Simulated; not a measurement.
# V2Te2, PBE: a self-consistent calculation at fixed positions

Program: an electronic-structure code (development build), plane waves with its own PAW datasets. The cell is a known structure type with other elements put in, at an estimated volume. It was generated, and needn't be a real material.

## Input

Lengths are in Å, energies in eV and positions fractional. Keys for the starting density, mixing and convergence are left out.

```yaml
crystal:
  lattice:
    - [2.97721184, 2.97721184, 0.0]
    - [-2.97721184, 2.97721184, 0.0]
    - [0.0, 0.0, 5.95442368]
  atoms:
    - { symbol: V, position: [0.0, 0.0, 0.0], spin: 3.0 }
    - { symbol: V, position: [0.5, 0.5, 0.5], spin: 3.0 }
    - { symbol: Te, position: [0.0, 0.0, 0.5] }
    - { symbol: Te, position: [0.5, 0.5, 0.0] }
kpoints:
  mp_grid: { grid: [4, 4, 3], shift: [0.5, 0.5, 0.0] }
magnetization:
  spin_polarized: true
scf:
  occupations: { method: fermi_dirac }
hamiltonian:
  pseudopotentials: { kind: paw }
  xc: pbe
basis:
  ecutwfc: 420
```

## Result

- Free energy: -19784.4641 eV per cell, -4946.1160 eV per atom (its zero depends on the PAW datasets)
- Energy extrapolated to zero smearing: -19784.3710 eV per cell
- Valence electrons: 58
- k-points at the start of the run: 6
- Spin: collinear
- Total spin moment of the cell: about 6.0 μB

Electrons near each atom are the smooth valence density's integral over a sphere (radii in Å: V 1.40, Te 1.40). The spheres may overlap, only waves up to 11 Å⁻¹ are summed, and the values aren't ionic charges. The spin moments are the program's own, from other spheres that don't overlap.

| Atom | Electrons | Spin moment, μB |
|---|---|---|
| V 1 | 11.71 | 2.75 |
| V 2 | 11.71 | 2.75 |
| Te 3 | 14.15 | -0.10 |
| Te 4 | 14.15 | -0.10 |

Long-wave Fourier components of the smooth valence density, as the integral over the cell of the density times exp(-iG·r), in electrons:

| h k l | d, Å | Re | Im |
|---|---|---|---|
| 0 1 1 | 3.438 | -2.79 | 0.00 |
| 0 1 -1 | 3.438 | -2.79 | 0.00 |
| 1 0 1 | 3.438 | -2.79 | 0.00 |
| 1 0 -1 | 3.438 | -2.79 | 0.00 |
| 0 0 2 | 2.977 | 35.2 | 0.00 |
| 1 1 0 | 2.977 | 35.2 | 0.00 |
| 1 -1 0 | 2.977 | 35.2 | 0.00 |
| 0 2 0 | 2.105 | 25.1 | 0.00 |
| 1 1 2 | 2.105 | 25.1 | 0.00 |
| 1 1 -2 | 2.105 | 25.1 | 0.00 |
| 1 -1 2 | 2.105 | 25.1 | 0.00 |
| 1 -1 -2 | 2.105 | 25.1 | 0.00 |
| 2 0 0 | 2.105 | 25.1 | 0.00 |
| 1 2 1 | 1.795 | -0.02 | 0.00 |

This state isn't known to be the ground state.
